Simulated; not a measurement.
# Pt2Si2Dy2, r2SCAN: a self-consistent calculation at fixed positions

Program: an electronic-structure code (development build), plane waves with its own PAW datasets. The cell is a known structure type with other elements put in, then strained and with its atoms displaced. It was generated, and needn't be a real material.

## Input

Lengths are in Å, energies in eV and positions fractional. Keys for the starting density, mixing and convergence are left out.

```yaml
crystal:
  lattice:
    - [2.149275, 3.674916, -0.032555]
    - [-2.18717, 3.696794, -0.028831]
    - [-0.00666, -0.063394, 7.706024]
  atoms:
    - { symbol: Pt, position: [0.34253, 0.291604, 0.246204] }
    - { symbol: Pt, position: [0.722232, 0.632042, 0.734787] }
    - { symbol: Si, position: [0.320389, 0.35598, 0.73509] }
    - { symbol: Si, position: [0.64584, 0.715837, 0.245262] }
    - { symbol: Dy, position: [0.057054, 0.97813, 0.005441] }
    - { symbol: Dy, position: [0.017703, 0.976666, 0.511599] }
kpoints:
  mp_grid: { grid: [5, 5, 3], shift: [0.5, 0.0, 0.0] }
magnetization:
  spin_polarized: false
scf:
  occupations: { method: fermi_dirac }
  lower_state_search: standard
hamiltonian:
  pseudopotentials: { kind: paw }
  xc: r2scan
basis:
  ecutwfc: 500
```

## Result

- Free energy: -47584.6984 eV per cell, -7930.7831 eV per atom (its zero depends on the PAW datasets)
- Energy extrapolated to zero smearing: -47584.4161 eV per cell
- Valence electrons: 84
- k-points at the start of the run: 38
- Spin: not polarised

Electrons near each atom are the smooth valence density's integral over a sphere (radii in Å: Pt 1.40, Si 1.40, Dy 1.40). The spheres may overlap, only waves up to 11 Å⁻¹ are summed, and the values aren't ionic charges.

| Atom | Electrons |
|---|---|
| Pt 1 | 17.24 |
| Pt 2 | 17.23 |
| Si 3 | 3.67 |
| Si 4 | 3.73 |
| Dy 5 | 17.80 |
| Dy 6 | 17.83 |

Long-wave Fourier components of the smooth valence density, as its integral over the cell times exp(-iG·r), in electrons:

| h k l | d, Å | Re | Im |
|---|---|---|---|
| 0 0 1 | 7.705 | -1.37 | 0.62 |
| 0 0 2 | 3.853 | -0.64 | -6.79 |
| 0 1 0 | 3.754 | 15.1 | 1.47 |
| 1 0 0 | 3.721 | 16.7 | -4.95 |
| 1 1 0 | 3.685 | 10.0 | -3.02 |
| 0 1 -1 | 3.384 | 18.9 | 4.06 |
| 0 1 1 | 3.366 | -17.2 | -6.21 |
| 1 0 -1 | 3.364 | 18.8 | -9.89 |
| 1 1 -1 | 3.346 | -15.6 | -4.04 |
| 1 0 1 | 3.338 | -20.1 | 0.91 |
| 1 1 1 | 3.303 | 16.0 | -0.95 |
| 0 1 -2 | 2.698 | 31.2 | 6.49 |
| 1 0 -2 | 2.690 | 29.1 | -4.81 |
| 1 1 -2 | 2.685 | 36.9 | -0.94 |

This state isn't known to be the ground state.
